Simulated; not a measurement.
# F6Rb2KCr, PBE: a self-consistent calculation at fixed positions

Program: an electronic-structure code (development build), plane waves with its own PAW datasets. The cell is strained, with displaced atoms. It was generated, and needn't be a real material.

## Input

Lengths are in Å, energies in eV and positions fractional. Keys for the starting density, mixing and convergence are left out.

```yaml
crystal:
  lattice:
    - [-0.132868, 4.677648, 4.413888]
    - [4.313138, 0.013804, 4.267215]
    - [4.251691, 4.46953, 0.07525]
  atoms:
    - { symbol: F, position: [0.777016, 0.217637, 0.231366] }
    - { symbol: F, position: [0.215335, 0.762214, 0.225111] }
    - { symbol: F, position: [0.241607, 0.782668, 0.737105] }
    - { symbol: F, position: [0.761296, 0.188026, 0.817896] }
    - { symbol: F, position: [0.227405, 0.194201, 0.79529] }
    - { symbol: F, position: [0.792209, 0.770425, 0.222023] }
    - { symbol: Rb, position: [0.270591, 0.248746, 0.242273] }
    - { symbol: Rb, position: [0.740138, 0.763557, 0.735128] }
    - { symbol: K, position: [0.492021, 0.471107, 0.527847] }
    - { symbol: Cr, position: [0.978057, 0.990165, 0.017545] }
kpoints:
  mp_grid: { grid: [4, 4, 4], shift: [0.0, 0.0, 0.0] }
magnetization:
  spin_polarized: false
scf:
  occupations: { method: fermi_dirac }
  lower_state_search: "off"
hamiltonian:
  pseudopotentials: { kind: paw }
  xc: pbe
basis:
  ecutwfc: 420
```

## Result

- Free energy: -16309.2333 eV per cell, -1630.9233 eV per atom (its zero depends on the PAW datasets)
- Energy extrapolated to zero smearing: -16309.0310 eV per cell
- Valence electrons: 83
- k-points at the start of the run: 36
- Spin: not polarised

Electrons near each atom are the smooth valence density's integral over a sphere (radii in Å: F 0.96, Rb 1.40, K 1.40, Cr 1.40). The spheres may overlap, only waves up to 11 Å⁻¹ are summed, and the values aren't ionic charges.

| Atom | Electrons |
|---|---|
| F 1 | 6.72 |
| F 2 | 6.69 |
| F 3 | 6.69 |
| F 4 | 6.72 |
| F 5 | 6.72 |
| F 6 | 6.77 |
| Rb 7 | 7.45 |
| Rb 8 | 7.45 |
| K 9 | 8.00 |
| Cr 10 | 14.33 |

Long-wave Fourier components of the smooth valence density, as its integral over the cell times exp(-iG·r), in electrons:

| h k l | d, Å | Re | Im |
|---|---|---|---|
| 1 0 0 | 5.267 | 9.26 | 1.05 |
| 1 1 1 | 5.063 | 12.3 | 0.88 |
| 0 1 0 | 5.040 | 14.0 | 0.26 |
| 0 0 1 | 4.954 | 11.2 | -0.67 |
| 1 0 1 | 4.559 | 19.6 | -1.24 |
| 0 1 1 | 4.345 | 18.7 | -1.11 |
| 1 1 0 | 4.299 | 18.9 | 6.08 |
| 1 -1 0 | 3.215 | 13.7 | -0.40 |
| 2 1 1 | 3.208 | 14.1 | 1.09 |
| 1 1 2 | 3.080 | 13.4 | -2.03 |
| 1 0 -1 | 3.079 | 12.4 | 6.69 |
| 0 1 -1 | 3.053 | 14.4 | -3.06 |
| 1 2 1 | 3.034 | 12.9 | 3.57 |
| 2 0 1 | 2.800 | 3.72 | 1.39 |

This state isn't known to be the ground state.
